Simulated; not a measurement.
# Fe2O4H2, r2SCAN with spin-orbit coupling: a self-consistent calculation at fixed positions

Program: an electronic-structure code (development build), plane waves with its own PAW datasets. The cell matches entry 1009073 of the Crystallography Open Database, at 1.017 times its volume per atom.

## Input

Lengths are in Å, energies in eV and positions fractional. Keys for the starting density, mixing and convergence are left out.

```yaml
crystal:
  lattice:
    - [4.964105, 0.0, 0.0]
    - [0.0, 4.456333, 0.0]
    - [0.0, 0.0, 3.010438]
  atoms:
    - { symbol: Fe, position: [0.0, 0.29, 0.0], spin: 4, spin_axis: [0.0, 0.0, 1.0] }
    - { symbol: Fe, position: [0.5, 0.71, 0.5], spin: -4, spin_axis: [0.0, 0.0, 1.0] }
    - { symbol: O, position: [0.35, 0.475, 0.0] }
    - { symbol: O, position: [0.85, 0.525, 0.5] }
    - { symbol: O, position: [0.648, 0.007, 0.0] }
    - { symbol: O, position: [0.148, 0.993, 0.5] }
    - { symbol: H, position: [0.529, 0.22, 0.0] }
    - { symbol: H, position: [0.029, 0.78, 0.5] }
kpoints:
  mp_grid: { grid: [4, 4, 6], shift: [0.0, 0.0, 0.5] }
magnetization:
  noncollinear: true
  spin_orbit: true
scf:
  occupations: { method: fermi_dirac }
hamiltonian:
  pseudopotentials: { kind: paw_fr }
  xc: r2scan
basis:
  ecutwfc: 500
```

## Result

- Free energy: -11275.9864 eV per cell, -1409.4983 eV per atom (its zero depends on the PAW datasets)
- Energy extrapolated to zero smearing: -11275.9862 eV per cell
- Valence electrons: 58
- k-points at the start of the run: 36
- Spin: spinor wavefunctions
- Total spin moment of the cell: about (0.0, 0.0, 0.0) μB

Electrons near each atom are the smooth valence density's integral over a sphere (radii in Å: Fe 1.40, O 0.95, H 0.66). The spheres may overlap, only waves up to 11 Å⁻¹ are summed, and the values aren't ionic charges. The spin moments are the program's own, under a smooth weight round each atom that overlaps its neighbours', so an atom can show some of a neighbour's spin and they needn't add up to the total.

| Atom | Electrons | Spin moment (x, y, z), μB |
|---|---|---|
| Fe 1 | 15.68 | 0.00, 0.00, 3.88 |
| Fe 2 | 15.68 | 0.00, 0.00, -3.88 |
| O 3 | 5.79 | 0.00, 0.00, -0.21 |
| O 4 | 5.79 | 0.00, 0.00, 0.21 |
| O 5 | 5.78 | 0.00, 0.00, -0.17 |
| O 6 | 5.78 | 0.00, 0.00, 0.17 |
| H 7 | 0.81 | 0.00, 0.00, -0.05 |
| H 8 | 0.81 | 0.00, 0.00, 0.05 |

Long-wave Fourier components of the smooth valence density, as its integral over the cell times exp(-iG·r), in electrons:

| h k l | d, Å | Re | Im |
|---|---|---|---|
| 0 1 0 | 4.456 | -6.09 | 0.00 |
| 1 1 0 | 3.316 | -0.66 | -20.5 |
| 1 -1 0 | 3.316 | 0.66 | 20.5 |
| 1 0 1 | 2.574 | 9.98 | 0.04 |
| 1 0 -1 | 2.574 | 9.98 | 0.04 |
| 0 1 1 | 2.495 | 0.00 | -21.7 |
| 0 1 -1 | 2.495 | 0.00 | -21.7 |
| 2 0 0 | 2.482 | 16.0 | -0.32 |
| 1 1 1 | 2.229 | -4.82 | 11.2 |
| 1 1 -1 | 2.229 | -4.82 | 11.2 |
| 1 -1 1 | 2.229 | -4.82 | 11.2 |
| 1 -1 -1 | 2.229 | -4.82 | 11.2 |
| 0 2 0 | 2.228 | -3.13 | 0.00 |
| 2 1 0 | 2.168 | -4.21 | -12.9 |

This state isn't known to be the ground state.
